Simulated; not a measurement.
# Cu3SbSe4, a composed functional: a self-consistent calculation at fixed positions

Program: an electronic-structure code (development build), plane waves with its own PAW datasets. The cell matches entry 8104120 of the Crystallography Open Database, at 1.040 times its volume per atom.

## Input

Lengths are in Å, energies in eV and positions fractional. Keys for the starting density, mixing and convergence are left out.

```yaml
crystal:
  lattice:
    - [0.0, 5.736077, 0.0]
    - [5.736077, 0.0, 0.0]
    - [2.868039, 2.868039, -5.7149]
  atoms:
    - { symbol: Cu, position: [0.5, 0.5, 0.0] }
    - { symbol: Sb, position: [0.0, 0.0, 0.0] }
    - { symbol: Se, position: [0.61081, 0.61081, 0.26258] }
    - { symbol: Se, position: [0.38919, 0.87339, 0.73742] }
    - { symbol: Se, position: [0.12661, 0.12661, 0.26258] }
    - { symbol: Se, position: [0.87339, 0.38919, 0.73742] }
    - { symbol: Cu, position: [0.75, 0.25, 0.5] }
    - { symbol: Cu, position: [0.25, 0.75, 0.5] }
kpoints:
  mp_grid: { grid: [2, 2, 2], shift: [0, 0, 0] }
magnetization:
  spin_polarized: false
scf:
  occupations: { method: fermi_dirac, width: 0.0371 }
hamiltonian:
  pseudopotentials: { kind: paw }
  xc: { exchange: pbe, correlation: pbe, exx: { coeff: 0.409 } }
basis:
  ecutwfc: 420
```

## Result

The hybrid ran on the mesh above. Its free energy and density were then corrected to a 4×4×3 mesh, by adding the change that a PBE run showed between the two meshes.

- Free energy: -48249.6254 eV per cell, -6031.2032 eV per atom (its zero depends on the PAW datasets)
- Valence electrons: 136
- k-points at the start of the run: 4
- Spin: not polarised

Electrons near each atom are the smooth valence density's integral over a sphere (radii in Å: Cu 1.40, Sb 1.40, Se 1.40). The spheres may overlap, only waves up to 11 Å⁻¹ are summed, and the values aren't ionic charges.

| Atom | Electrons |
|---|---|
| Cu 1 | 18.52 |
| Sb 2 | 13.01 |
| Se 3 | 15.07 |
| Se 4 | 15.07 |
| Se 5 | 15.07 |
| Se 6 | 15.07 |
| Cu 7 | 18.60 |
| Cu 8 | 18.60 |

Long-wave Fourier components of the smooth valence density, as its integral over the cell times exp(-iG·r), in electrons:

| h k l | d, Å | Re | Im |
|---|---|---|---|
| 0 0 1 | 5.715 | -9.53 | 0.00 |
| 0 1 1 | 5.127 | -7.12 | 0.00 |
| 1 0 1 | 5.127 | -7.12 | 0.00 |
| 0 1 0 | 5.127 | -7.12 | 0.00 |
| 1 0 0 | 5.127 | -7.12 | 0.00 |
| 1 -1 0 | 4.056 | -5.73 | 0.00 |
| 1 1 1 | 4.056 | -5.73 | 0.00 |
| 1 -1 1 | 3.308 | 55.2 | -45.9 |
| 1 -1 -1 | 3.308 | 55.2 | 45.9 |
| 1 1 0 | 3.308 | 55.2 | -45.9 |
| 1 1 2 | 3.308 | 55.2 | 45.9 |
| 0 1 2 | 3.174 | -4.33 | 0.00 |
| 0 1 -1 | 3.174 | -4.33 | 0.00 |
| 1 0 2 | 3.174 | -4.33 | 0.00 |

This state isn't known to be the ground state.
